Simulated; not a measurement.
# Au2Sc2Sb2, r2SCAN: a self-consistent calculation at fixed positions

Program: an electronic-structure code (development build), plane waves with its own PAW datasets. The cell is a known structure type with other elements put in, then strained and with its atoms displaced. It was generated, and needn't be a real material.

## Input

Lengths are in Å, energies in eV and positions fractional. Keys for the starting density, mixing and convergence are left out.

```yaml
crystal:
  lattice:
    - [2.190468, 3.800244, 2.9e-05]
    - [-2.195647, 3.803235, 0.001706]
    - [-0.002837, 0.001694, 7.413919]
  atoms:
    - { symbol: Au, position: [0.396777, 0.295447, 0.237255] }
    - { symbol: Au, position: [0.665307, 0.657147, 0.763673] }
    - { symbol: Sc, position: [0.060538, 0.972928, 0.99918] }
    - { symbol: Sc, position: [0.04802, 0.962488, 0.519286] }
    - { symbol: Sb, position: [0.276035, 0.384791, 0.761403] }
    - { symbol: Sb, position: [0.661295, 0.635299, 0.258772] }
kpoints:
  mp_grid: { grid: [5, 5, 3], shift: [0.0, 0.0, 0.0] }
magnetization:
  spin_polarized: false
scf:
  occupations: { method: fermi_dirac, width: 0.0388 }
  lower_state_search: "off"
hamiltonian:
  pseudopotentials: { kind: paw }
  xc: r2scan
basis:
  ecutwfc: 500
```

## Result

- Free energy: -43608.1260 eV per cell, -7268.0210 eV per atom (its zero depends on the PAW datasets)
- Energy extrapolated to zero smearing: -43608.1169 eV per cell
- Valence electrons: 90
- k-points at the start of the run: 38
- Spin: not polarised

Electrons near each atom are the smooth valence density's integral over a sphere (radii in Å: Au 1.40, Sc 1.40, Sb 1.40). The spheres may overlap, only waves up to 11 Å⁻¹ are summed, and the values aren't ionic charges.

| Atom | Electrons |
|---|---|
| Au 1 | 18.26 |
| Au 2 | 18.30 |
| Sc 3 | 9.50 |
| Sc 4 | 9.43 |
| Sb 5 | 13.63 |
| Sb 6 | 13.56 |

Long-wave Fourier components of the smooth valence density, as its integral over the cell times exp(-iG·r), in electrons:

| h k l | d, Å | Re | Im |
|---|---|---|---|
| 0 0 1 | 7.414 | 3.20 | 1.22 |
| 1 1 0 | 3.802 | -4.98 | -2.72 |
| 0 1 0 | 3.801 | -11.9 | 2.24 |
| 1 0 0 | 3.797 | -11.4 | -2.94 |
| 0 0 2 | 3.707 | -33.0 | 1.07 |
| 0 1 1 | 3.384 | -10.4 | -4.83 |
| 1 1 1 | 3.384 | 4.94 | -2.50 |
| 1 1 -1 | 3.382 | -7.21 | 2.64 |
| 0 1 -1 | 3.381 | 8.64 | 2.09 |
| 1 0 -1 | 3.380 | -0.65 | -9.53 |
| 1 0 1 | 3.379 | -2.01 | 6.82 |
| 0 1 2 | 2.655 | 27.7 | -0.40 |
| 1 1 2 | 2.655 | 28.4 | -3.39 |
| 1 1 -2 | 2.654 | 22.5 | 1.30 |

This state isn't known to be the ground state.
